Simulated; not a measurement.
# P2Fe2F4N4, PBE: a self-consistent calculation at fixed positions

Program: an electronic-structure code (development build), plane waves with its own PAW datasets. The cell is a known structure type with other elements put in, then strained and with its atoms displaced. It was generated, and needn't be a real material.

## Input

Lengths are in Å, energies in eV and positions fractional. Keys for the starting density, mixing and convergence are left out.

```yaml
crystal:
  lattice:
    - [0.019156, 4.625146, -0.085503]
    - [5.418126, -2.289571, 0.165964]
    - [1.093269, 0.097128, -5.128897]
  atoms:
    - { symbol: P, position: [0.194152, 0.003432, 0.749555] }
    - { symbol: P, position: [0.797974, 0.992698, 0.249006] }
    - { symbol: Fe, position: [0.502975, 0.499649, 0.996167] }
    - { symbol: Fe, position: [0.014032, 0.507362, 0.505342] }
    - { symbol: F, position: [0.742777, 0.395792, 0.813258] }
    - { symbol: F, position: [0.347403, 0.613489, 0.689013] }
    - { symbol: F, position: [0.258037, 0.603913, 0.190612] }
    - { symbol: F, position: [0.646998, 0.388368, 0.318112] }
    - { symbol: "N", position: [0.189026, 0.199635, 0.045559] }
    - { symbol: "N", position: [0.984802, 0.797393, 0.471036] }
    - { symbol: "N", position: [0.824591, 0.80998, 0.974014] }
    - { symbol: "N", position: [0.999075, 0.187892, 0.539694] }
kpoints:
  mp_grid: { grid: [4, 4, 4], shift: [0.0, 0.5, 0.5] }
magnetization:
  spin_polarized: false
scf:
  occupations: { method: gaussian, width: 0.0434 }
  lower_state_search: "off"
hamiltonian:
  pseudopotentials: { kind: paw }
  xc: pbe
basis:
  ecutwfc: 420
```

## Result

- Free energy: -15234.2548 eV per cell, -1269.5212 eV per atom (its zero depends on the PAW datasets)
- Energy extrapolated to zero smearing: -15234.2523 eV per cell
- Valence electrons: 90
- k-points at the start of the run: 32
- Spin: not polarised

Electrons near each atom are the smooth valence density's integral over a sphere (radii in Å: P 1.39, Fe 1.40, F 0.96, N 1.02). The spheres may overlap, only waves up to 11 Å⁻¹ are summed, and the values aren't ionic charges.

| Atom | Electrons |
|---|---|
| P 1 | 4.82 |
| P 2 | 4.81 |
| Fe 3 | 17.53 |
| Fe 4 | 17.60 |
| F 5 | 6.78 |
| F 6 | 6.75 |
| F 7 | 6.77 |
| F 8 | 6.70 |
| N 9 | 4.83 |
| N 10 | 4.83 |
| N 11 | 4.87 |
| N 12 | 4.79 |

Long-wave Fourier components of the smooth valence density, as its integral over the cell times exp(-iG·r), in electrons:

| h k l | d, Å | Re | Im |
|---|---|---|---|
| 0 1 0 | 5.334 | -35.3 | 0.78 |
| 0 0 1 | 5.150 | -0.26 | 0.60 |
| 1 0 0 | 4.243 | 5.37 | -0.70 |
| 1 -1 0 | 4.240 | 5.20 | 0.20 |
| 0 1 1 | 4.106 | -0.30 | -1.35 |
| 1 0 1 | 3.463 | -25.5 | 1.38 |
| 0 1 -1 | 3.402 | 0.36 | -0.03 |
| 1 -1 -1 | 3.340 | 25.5 | -0.01 |
| 1 -1 1 | 3.210 | 25.9 | -1.27 |
| 1 0 -1 | 3.114 | -24.4 | 0.42 |
| 1 1 0 | 2.820 | 15.0 | 1.97 |
| 1 -2 0 | 2.817 | 15.2 | 0.72 |
| 1 1 1 | 2.672 | 21.1 | -1.00 |
| 0 2 0 | 2.667 | 18.2 | -1.00 |

This state isn't known to be the ground state.
